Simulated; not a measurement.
# Y2Sb2Ni2, PBEsol: a self-consistent calculation at fixed positions

Program: an electronic-structure code (development build), plane waves with its own PAW datasets. The cell is strained, with displaced atoms. It was generated, and needn't be a real material.

## Input

Lengths are in Å, energies in eV and positions fractional. Keys for the starting density, mixing and convergence are left out.

```yaml
crystal:
  lattice:
    - [-3.01091, -0.050077, 2.951377]
    - [3.264278, 0.083968, 3.204745]
    - [0.134044, 6.254694, 0.033891]
  atoms:
    - { symbol: "Y", position: [0.999671, 0.026919, 0.487379] }
    - { symbol: "Y", position: [0.532729, 0.504439, 0.002481] }
    - { symbol: Sb, position: [0.998416, 0.015431, 0.982334] }
    - { symbol: Sb, position: [0.512485, 0.467076, 0.514106] }
    - { symbol: Ni, position: [0.975966, 0.510801, 0.245548] }
    - { symbol: Ni, position: [0.489091, 0.008445, 0.751456] }
kpoints:
  mp_grid: { grid: [4, 4, 3], shift: [0.5, 0.5, 0.5] }
magnetization:
  spin_polarized: false
scf:
  occupations: { method: gaussian, width: 0.033 }
  lower_state_search: "off"
hamiltonian:
  pseudopotentials: { kind: paw }
  xc: pbesol
basis:
  ecutwfc: 420
```

## Result

- Free energy: -32021.1409 eV per cell, -5336.8568 eV per atom (its zero depends on the PAW datasets)
- Energy extrapolated to zero smearing: -32021.1409 eV per cell
- Valence electrons: 88
- k-points at the start of the run: 24
- Spin: not polarised

Electrons near each atom are the smooth valence density's integral over a sphere (radii in Å: Y 1.40, Sb 1.40, Ni 1.38). The spheres may overlap, only waves up to 11 Å⁻¹ are summed, and the values aren't ionic charges.

| Atom | Electrons |
|---|---|
| Y 1 | 9.13 |
| Y 2 | 9.14 |
| Sb 3 | 13.35 |
| Sb 4 | 13.37 |
| Ni 5 | 17.90 |
| Ni 6 | 17.98 |

Long-wave Fourier components of the smooth valence density, as the integral over the cell of the density times exp(-iG·r), in electrons:

| h k l | d, Å | Re | Im |
|---|---|---|---|
| 0 0 1 | 6.250 | 0.62 | 1.75 |
| 0 1 0 | 4.571 | 0.08 | -4.37 |
| 1 0 0 | 4.215 | 0.05 | 3.78 |
| 0 1 1 | 3.756 | 9.22 | 32.3 |
| 0 1 -1 | 3.626 | 5.15 | -27.0 |
| 1 0 -1 | 3.532 | 4.71 | 30.0 |
| 1 0 1 | 3.458 | 11.0 | -28.4 |
| 1 -1 0 | 3.128 | 1.44 | -6.37 |
| 0 0 2 | 3.125 | 1.18 | 0.55 |
| 1 1 0 | 3.070 | 1.04 | -3.16 |
| 1 -1 -1 | 2.845 | 0.91 | 0.49 |
| 1 1 1 | 2.765 | -1.54 | -0.97 |
| 1 -1 1 | 2.751 | -1.29 | 2.39 |
| 1 1 -1 | 2.747 | 0.51 | -3.24 |

This state isn't known to be the ground state. Spin polarisation was switched off, and a magnetic state may lie much lower.
